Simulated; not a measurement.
# Pt8K6Bi2, PBE: a self-consistent calculation at fixed positions

Program: an electronic-structure code (development build), plane waves with its own PAW datasets. The cell is disordered. It was generated, and needn't be a real material.

## Input

Lengths are in Å, energies in eV and positions fractional. Keys for the starting density, mixing and convergence are left out.

```yaml
crystal:
  lattice:
    - [6.674013, 1.729395, -0.960838]
    - [-0.833501, 7.794044, -1.123167]
    - [-1.187055, 1.453889, 7.166424]
  atoms:
    - { symbol: Pt, position: [0.540827, 0.728751, 0.089559] }
    - { symbol: Pt, position: [0.095331, 0.43789, 0.571665] }
    - { symbol: K, position: [0.695871, 0.396308, 0.334419] }
    - { symbol: K, position: [0.15328, 0.229242, 0.933042] }
    - { symbol: Pt, position: [0.407576, 0.553951, 0.539834] }
    - { symbol: Pt, position: [0.899813, 0.94778, 0.070798] }
    - { symbol: Pt, position: [0.426474, 0.962659, 0.775614] }
    - { symbol: Pt, position: [0.112387, 0.871106, 0.843762] }
    - { symbol: Bi, position: [0.698525, 0.288349, 0.826828] }
    - { symbol: Bi, position: [0.067638, 0.12572, 0.537734] }
    - { symbol: K, position: [0.380216, 0.909704, 0.372681] }
    - { symbol: K, position: [0.946824, 0.79699, 0.453728] }
    - { symbol: Pt, position: [0.577086, 0.103989, 0.134475] }
    - { symbol: Pt, position: [0.411847, 0.229425, 0.548773] }
    - { symbol: K, position: [0.159951, 0.588328, 0.14971] }
    - { symbol: K, position: [0.749005, 0.662279, 0.791778] }
kpoints:
  mp_grid: { grid: [3, 3, 3], shift: [0.5, 0.0, 0.5] }
magnetization:
  spin_polarized: false
scf:
  occupations: { method: fermi_dirac }
  lower_state_search: "off"
hamiltonian:
  pseudopotentials: { kind: paw }
  xc: pbe
basis:
  ecutwfc: 420
```

## Result

- Free energy: -134196.8091 eV per cell, -8387.3006 eV per atom (its zero depends on the PAW datasets)
- Energy extrapolated to zero smearing: -134196.6437 eV per cell
- Valence electrons: 228
- k-points at the start of the run: 14
- Spin: not polarised

Electrons near each atom are the smooth valence density's integral over a sphere (radii in Å: Pt 1.40, K 1.40, Bi 1.40). The spheres may overlap, only waves up to 11 Å⁻¹ are summed, and the values aren't ionic charges.

| Atom | Electrons |
|---|---|
| Pt 1 | 16.82 |
| Pt 2 | 17.15 |
| K 3 | 8.02 |
| K 4 | 8.04 |
| Pt 5 | 17.04 |
| Pt 6 | 16.96 |
| Pt 7 | 17.03 |
| Pt 8 | 17.00 |
| Bi 9 | 12.83 |
| Bi 10 | 13.09 |
| K 11 | 8.05 |
| K 12 | 8.03 |
| Pt 13 | 16.89 |
| Pt 14 | 17.20 |
| K 15 | 7.96 |
| K 16 | 8.01 |

Long-wave Fourier components of the smooth valence density, as its integral over the cell times exp(-iG·r), in electrons:

| h k l | d, Å | Re | Im |
|---|---|---|---|
| 0 1 0 | 7.759 | 24.5 | -1.83 |
| 0 0 1 | 7.146 | -4.80 | 22.3 |
| 1 0 0 | 6.642 | -17.9 | -16.7 |
| 1 0 -1 | 5.631 | -20.2 | 25.1 |
| 0 1 1 | 5.591 | 46.2 | 27.2 |
| 1 1 0 | 5.586 | 2.99 | 6.22 |
| 0 1 -1 | 4.975 | 25.9 | 24.0 |
| 1 1 -1 | 4.708 | -6.17 | 2.27 |
| 1 -1 0 | 4.637 | 0.53 | -4.60 |
| 1 -1 -1 | 4.421 | -28.4 | 0.36 |
| 1 0 1 | 4.345 | 17.6 | 39.2 |
| 1 1 1 | 4.147 | 24.6 | -3.74 |
| 0 2 0 | 3.880 | 3.54 | 5.50 |
| 1 2 0 | 3.660 | 10.4 | 11.1 |

This state isn't known to be the ground state.
